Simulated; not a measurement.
# CsKAg6Se4, r2SCAN: a self-consistent calculation at fixed positions

Program: an electronic-structure code (development build), plane waves with its own PAW datasets. The cell is a crystal's, with a point defect. It was generated, and needn't be a real material.

## Input

Lengths are in Å, energies in eV and positions fractional. Keys for the starting density, mixing and convergence are left out.

```yaml
crystal:
  lattice:
    - [0.064856, 4.276317, -0.049343]
    - [7.642096, -2.015909, 0.105482]
    - [3.125342, 0.144381, -8.127943]
  atoms:
    - { symbol: Cs, position: [0.131893, 0.267538, 0.958499] }
    - { symbol: K, position: [0.859067, 0.723537, 0.047143] }
    - { symbol: Ag, position: [0.604689, 0.178672, 0.362212] }
    - { symbol: Ag, position: [0.41073, 0.815928, 0.648813] }
    - { symbol: Se, position: [0.518821, 0.051903, 0.772157] }
    - { symbol: Se, position: [0.51082, 0.955187, 0.23062] }
    - { symbol: Ag, position: [0.069026, 0.128767, 0.595083] }
    - { symbol: Ag, position: [0.934128, 0.885213, 0.401408] }
    - { symbol: Se, position: [0.203368, 0.390288, 0.315467] }
    - { symbol: Se, position: [0.804382, 0.610917, 0.687178] }
    - { symbol: Ag, position: [0.683023, 0.377062, 0.560081] }
    - { symbol: Ag, position: [0.300568, 0.617264, 0.451113] }
kpoints:
  mp_grid: { grid: [5, 3, 3], shift: [0.0, 0.0, 0.0] }
magnetization:
  spin_polarized: false
scf:
  occupations: { method: fermi_dirac, width: 0.0891 }
  lower_state_search: "off"
hamiltonian:
  pseudopotentials: { kind: paw }
  xc: r2scan
basis:
  ecutwfc: 500
```

## Result

- Free energy: -74769.0192 eV per cell, -6230.7516 eV per atom (its zero depends on the PAW datasets)
- Energy extrapolated to zero smearing: -74769.0160 eV per cell
- Valence electrons: 196
- k-points at the start of the run: 23
- Spin: not polarised

Electrons near each atom are the smooth valence density's integral over a sphere (radii in Å: Cs 1.40, K 1.40, Ag 1.40, Se 1.40). The spheres may overlap, only waves up to 11 Å⁻¹ are summed, and the values aren't ionic charges.

| Atom | Electrons |
|---|---|
| Cs 1 | 6.71 |
| K 2 | 7.81 |
| Ag 3 | 18.32 |
| Ag 4 | 18.29 |
| Se 5 | 15.30 |
| Se 6 | 15.32 |
| Ag 7 | 18.27 |
| Ag 8 | 18.25 |
| Se 9 | 15.24 |
| Se 10 | 15.24 |
| Ag 11 | 18.33 |
| Ag 12 | 18.28 |

Long-wave Fourier components of the smooth valence density, as its integral over the cell times exp(-iG·r), in electrons:

| h k l | d, Å | Re | Im |
|---|---|---|---|
| 0 0 1 | 8.159 | -78.0 | 1.28 |
| 0 1 0 | 7.191 | 17.9 | -1.30 |
| 0 1 1 | 6.670 | -2.64 | 0.69 |
| 0 1 -1 | 4.650 | 11.9 | 4.29 |
| 0 1 2 | 4.238 | -9.98 | 2.18 |
| 1 0 0 | 4.120 | -18.5 | 3.89 |
| 0 0 2 | 4.079 | -6.68 | -1.31 |
| 1 -1 0 | 4.074 | -16.8 | 2.74 |
| 1 0 1 | 3.874 | -6.33 | -0.16 |
| 0 2 1 | 3.818 | 25.7 | -2.82 |
| 1 -1 -1 | 3.761 | -14.7 | -0.95 |
| 0 2 0 | 3.595 | -0.54 | -2.56 |
| 1 -1 1 | 3.538 | 20.3 | -4.08 |
| 1 0 -1 | 3.509 | 11.9 | 3.84 |

This state isn't known to be the ground state.
